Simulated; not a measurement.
# Bi4O9Ge2Si, PBE: a self-consistent calculation at fixed positions

Program: an electronic-structure code (development build), plane waves with its own PAW datasets. The cell is a crystal's, with a point defect. It was generated, and needn't be a real material.

## Input

Lengths are in Å, energies in eV and positions fractional. Keys for the starting density, mixing and convergence are left out.

```yaml
crystal:
  lattice:
    - [-0.03473, 5.504285, -0.076189]
    - [7.953604, -2.801671, 0.048598]
    - [-0.007208, 0.074566, -5.414071]
  atoms:
    - { symbol: Bi, position: [0.373585, 0.343723, 0.736762] }
    - { symbol: Bi, position: [0.589918, 0.674845, 0.264137] }
    - { symbol: Bi, position: [0.059145, 0.66544, 0.7604] }
    - { symbol: Bi, position: [0.909481, 0.331264, 0.243192] }
    - { symbol: O, position: [0.576733, 0.007505, 0.480388] }
    - { symbol: O, position: [0.444141, 0.99836, 0.022105] }
    - { symbol: O, position: [0.246412, 0.193145, 0.356227] }
    - { symbol: O, position: [0.742582, 0.805541, 0.831933] }
    - { symbol: O, position: [0.072757, 0.842862, 0.340462] }
    - { symbol: O, position: [0.892207, 0.196503, 0.81302] }
    - { symbol: Ge, position: [0.651305, 0.992146, 0.781516] }
    - { symbol: Ge, position: [0.330175, 0.991247, 0.315846] }
    - { symbol: O, position: [0.74393, 0.492573, 0.526153] }
    - { symbol: O, position: [0.22819, 0.473612, 0.023815] }
    - { symbol: O, position: [0.227308, 0.491331, 0.558877] }
    - { symbol: Si, position: [0.788465, 0.478148, 0.015508] }
kpoints:
  mp_grid: { grid: [4, 3, 4], shift: [0.5, 0.5, 0.0] }
magnetization:
  spin_polarized: false
scf:
  occupations: { method: fermi_dirac }
  lower_state_search: "off"
hamiltonian:
  pseudopotentials: { kind: paw }
  xc: pbe
basis:
  ecutwfc: 420
```

## Result

- Free energy: -63903.8848 eV per cell, -3993.9928 eV per atom (its zero depends on the PAW datasets)
- Energy extrapolated to zero smearing: -63903.8209 eV per cell
- Valence electrons: 146
- k-points at the start of the run: 24
- Spin: not polarised

Electrons near each atom are the smooth valence density's integral over a sphere (radii in Å: Bi 1.40, O 0.95, Ge 1.40, Si 1.40). The spheres may overlap, only waves up to 11 Å⁻¹ are summed, and the values aren't ionic charges.

| Atom | Electrons |
|---|---|
| Bi 1 | 12.99 |
| Bi 2 | 12.62 |
| Bi 3 | 12.97 |
| Bi 4 | 13.15 |
| O 5 | 6.00 |
| O 6 | 5.93 |
| O 7 | 5.59 |
| O 8 | 5.63 |
| O 9 | 5.90 |
| O 10 | 5.65 |
| Ge 11 | 14.92 |
| Ge 12 | 16.28 |
| O 13 | 5.63 |
| O 14 | 5.70 |
| O 15 | 5.74 |
| Si 16 | 4.52 |

Long-wave Fourier components of the smooth valence density, as its integral over the cell times exp(-iG·r), in electrons:

| h k l | d, Å | Re | Im |
|---|---|---|---|
| 0 1 0 | 7.936 | -0.73 | -0.88 |
| 0 0 1 | 5.412 | -7.20 | 1.99 |
| 1 -1 0 | 5.219 | -13.0 | 5.41 |
| 1 0 0 | 5.179 | -8.72 | -1.89 |
| 0 1 -1 | 4.476 | -0.29 | 5.29 |
| 0 1 1 | 4.466 | -0.59 | -3.64 |
| 0 2 0 | 3.968 | 14.9 | 7.51 |
| 1 -2 0 | 3.838 | -27.1 | -6.46 |
| 1 -1 1 | 3.809 | -15.0 | 11.9 |
| 1 1 0 | 3.790 | -26.9 | 1.54 |
| 1 0 1 | 3.790 | -6.77 | 7.91 |
| 1 -1 -1 | 3.707 | 8.83 | 10.1 |
| 1 0 -1 | 3.696 | 11.3 | 4.42 |
| 0 2 -1 | 3.204 | -6.18 | 0.14 |

This state isn't known to be the ground state.
